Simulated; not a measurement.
# La3B, r2SCAN: a self-consistent calculation at fixed positions

Program: an electronic-structure code (development build), plane waves with its own PAW datasets. The cell is a known structure type with other elements put in, then strained and with its atoms displaced. It was generated, and needn't be a real material.

## Input

Lengths are in Å, energies in eV and positions fractional. Keys for the starting density, mixing and convergence are left out.

```yaml
crystal:
  lattice:
    - [5.566701, -0.020812, -0.008907]
    - [-0.020812, 5.535516, 0.011185]
    - [-0.008907, 0.011185, 5.528682]
  atoms:
    - { symbol: La, position: [0.017234, 0.495255, 0.48122] }
    - { symbol: La, position: [0.47759, 0.007535, 0.457537] }
    - { symbol: La, position: [0.511043, 0.508299, 0.010299] }
    - { symbol: B, position: [0.047043, 2.5e-05, 0.026775] }
kpoints:
  mp_grid: { grid: [3, 3, 3], shift: [0.5, 0.5, 0.5] }
magnetization:
  spin_polarized: false
scf:
  occupations: { method: fermi_dirac }
  lower_state_search: "off"
hamiltonian:
  pseudopotentials: { kind: paw }
  xc: r2scan
basis:
  ecutwfc: 500
```

## Result

- Free energy: -18946.3655 eV per cell, -4736.5914 eV per atom (its zero depends on the PAW datasets)
- Energy extrapolated to zero smearing: -18946.2465 eV per cell
- Valence electrons: 36
- k-points at the start of the run: 14
- Spin: not polarised

Electrons near each atom are the smooth valence density's integral over a sphere (radii in Å: La 1.40, B 1.15). The spheres may overlap, only waves up to 11 Å⁻¹ are summed, and the values aren't ionic charges.

| Atom | Electrons |
|---|---|
| La 1 | 8.11 |
| La 2 | 8.12 |
| La 3 | 8.12 |
| B 4 | 1.95 |

Long-wave Fourier components of the smooth valence density, as its integral over the cell times exp(-iG·r), in electrons:

| h k l | d, Å | Re | Im |
|---|---|---|---|
| 1 0 0 | 5.567 | -5.39 | -2.16 |
| 0 1 0 | 5.535 | -5.29 | -0.20 |
| 0 0 1 | 5.529 | -5.02 | -3.95 |
| 1 -1 0 | 3.940 | -3.61 | -0.92 |
| 1 0 -1 | 3.929 | -3.58 | 0.32 |
| 0 1 1 | 3.920 | -3.58 | -0.03 |
| 1 0 1 | 3.916 | -4.30 | 2.13 |
| 1 1 0 | 3.910 | -3.73 | -1.30 |
| 0 1 -1 | 3.904 | -3.41 | 1.45 |
| 1 -1 -1 | 3.216 | 14.3 | -1.41 |
| 1 -1 1 | 3.201 | 13.7 | 0.86 |
| 1 1 1 | 3.193 | 13.8 | 0.29 |
| 1 1 -1 | 3.192 | 14.1 | -2.00 |
| 2 0 0 | 2.783 | 10.8 | -0.75 |

This state isn't known to be the ground state.
